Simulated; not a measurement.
# Zn2S2, a composed functional: a self-consistent calculation at fixed positions

Program: an electronic-structure code (development build), plane waves with its own PAW datasets. The cell is strained, with displaced atoms. It was generated, and needn't be a real material.

## Input

Lengths are in Å, energies in eV and positions fractional. Keys for the starting density, mixing and convergence are left out.

```yaml
crystal:
  lattice:
    - [2.067545, 3.455418, -0.029399]
    - [-1.733976, 3.262832, -0.1115]
    - [0.1343, -0.133068, 6.491772]
  atoms:
    - { symbol: Zn, position: [0.647995, 0.669776, 0.991818] }
    - { symbol: Zn, position: [0.290418, 0.336249, 0.498897] }
    - { symbol: S, position: [0.589087, 0.69146, 0.3565] }
    - { symbol: S, position: [0.340396, 0.302648, 0.870145] }
kpoints:
  mp_grid: { grid: [3, 4, 2], shift: [0, 0, 0] }
magnetization:
  spin_polarized: false
scf:
  occupations: { method: fermi_dirac }
hamiltonian:
  pseudopotentials: { kind: paw }
  xc:
    exchange: pbe
    correlation: pbe
    exx: { coeff: 0.25, omega: 0.172 }
basis:
  ecutwfc: 420
```

## Result

The hybrid ran on the mesh above. Its free energy and density were then corrected to a 5×6×3 mesh, by adding the change that a PBE run showed between the two meshes.

- Free energy: -8446.4043 eV per cell, -2111.6011 eV per atom (its zero depends on the PAW datasets)
- Valence electrons: 36
- k-points at the start of the run: 14
- Spin: not polarised

Electrons near each atom are the smooth valence density's integral over a sphere (radii in Å: Zn 1.40, S 1.32). The spheres may overlap, only waves up to 11 Å⁻¹ are summed, and the values aren't ionic charges.

| Atom | Electrons |
|---|---|
| Zn 1 | 11.40 |
| Zn 2 | 11.31 |
| S 3 | 5.46 |
| S 4 | 5.48 |

Long-wave Fourier components of the smooth valence density, as its integral over the cell times exp(-iG·r), in electrons:

| h k l | d, Å | Re | Im |
|---|---|---|---|
| 0 0 1 | 6.482 | 0.31 | 0.18 |
| 1 0 0 | 3.447 | -12.2 | -2.53 |
| 1 1 0 | 3.344 | -12.5 | -2.38 |
| 0 0 2 | 3.241 | 16.6 | 7.01 |
| 0 1 0 | 3.159 | -10.6 | 0.13 |
| 1 0 1 | 3.067 | -0.09 | 13.0 |
| 1 1 -1 | 3.027 | 4.78 | -9.66 |
| 1 0 -1 | 3.021 | -4.83 | 12.0 |
| 1 1 1 | 2.919 | -1.34 | -11.5 |
| 0 1 -1 | 2.908 | -2.89 | 11.3 |
| 0 1 1 | 2.776 | 3.08 | 11.1 |
| 1 0 2 | 2.383 | -5.89 | -3.95 |
| 1 1 -2 | 2.381 | -8.91 | 0.50 |
| 1 0 -2 | 2.340 | -5.82 | 1.13 |

This state isn't known to be the ground state.
